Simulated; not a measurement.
# Pd2LaAl3, PBE: a self-consistent calculation at fixed positions

Program: an electronic-structure code (development build), plane waves with its own PAW datasets. The cell is strained, with displaced atoms. It was generated, and needn't be a real material.

## Input

Lengths are in Å, energies in eV and positions fractional. Keys for the starting density, mixing and convergence are left out.

```yaml
crystal:
  lattice:
    - [5.605026, -0.059662, -0.003188]
    - [-2.854182, 4.66371, -0.043289]
    - [-0.002447, -0.039769, 4.102826]
  atoms:
    - { symbol: Pd, position: [0.32866, 0.66426, 0.002142] }
    - { symbol: Pd, position: [0.680549, 0.349922, 0.999562] }
    - { symbol: La, position: [0.998414, 0.000593, 0.000845] }
    - { symbol: Al, position: [0.495406, 0.992983, 0.514141] }
    - { symbol: Al, position: [0.498923, 0.496291, 0.493528] }
    - { symbol: Al, position: [0.009719, 0.498021, 0.504106] }
kpoints:
  mp_grid: { grid: [4, 4, 5], shift: [0.0, 0.0, 0.5] }
magnetization:
  spin_polarized: false
scf:
  occupations: { method: fermi_dirac }
  lower_state_search: "off"
hamiltonian:
  pseudopotentials: { kind: paw }
  xc: pbe
basis:
  ecutwfc: 420
```

## Result

- Free energy: -21813.0862 eV per cell, -3635.5144 eV per atom (its zero depends on the PAW datasets)
- Energy extrapolated to zero smearing: -21813.0293 eV per cell
- Valence electrons: 56
- k-points at the start of the run: 42
- Spin: not polarised

Electrons near each atom are the smooth valence density's integral over a sphere (radii in Å: Pd 1.40, La 1.40, Al 1.40). The spheres may overlap, only waves up to 11 Å⁻¹ are summed, and the values aren't ionic charges.

| Atom | Electrons |
|---|---|
| Pd 1 | 17.56 |
| Pd 2 | 17.52 |
| La 3 | 8.26 |
| Al 4 | 2.37 |
| Al 5 | 2.31 |
| Al 6 | 2.39 |

Long-wave Fourier components of the smooth valence density, as the integral over the cell of the density times exp(-iG·r), in electrons:

| h k l | d, Å | Re | Im |
|---|---|---|---|
| 1 -1 0 | 4.842 | -9.52 | -0.01 |
| 1 0 0 | 4.749 | -7.98 | 0.29 |
| 0 1 0 | 4.632 | -11.0 | 0.71 |
| 0 0 1 | 4.102 | 30.7 | -0.09 |
| 1 -1 1 | 3.144 | -6.94 | -0.25 |
| 1 0 -1 | 3.122 | -5.74 | 0.41 |
| 1 -1 -1 | 3.116 | -7.27 | -0.13 |
| 0 1 -1 | 3.101 | -8.52 | 0.46 |
| 1 0 1 | 3.087 | -6.09 | 0.45 |
| 0 1 1 | 3.042 | -8.19 | 0.66 |
| 2 -1 0 | 2.802 | 25.0 | -0.14 |
| 1 -2 0 | 2.730 | 24.4 | 1.37 |
| 1 1 0 | 2.680 | 23.8 | -1.52 |
| 2 -2 0 | 2.421 | -6.76 | -0.25 |

This state isn't known to be the ground state.
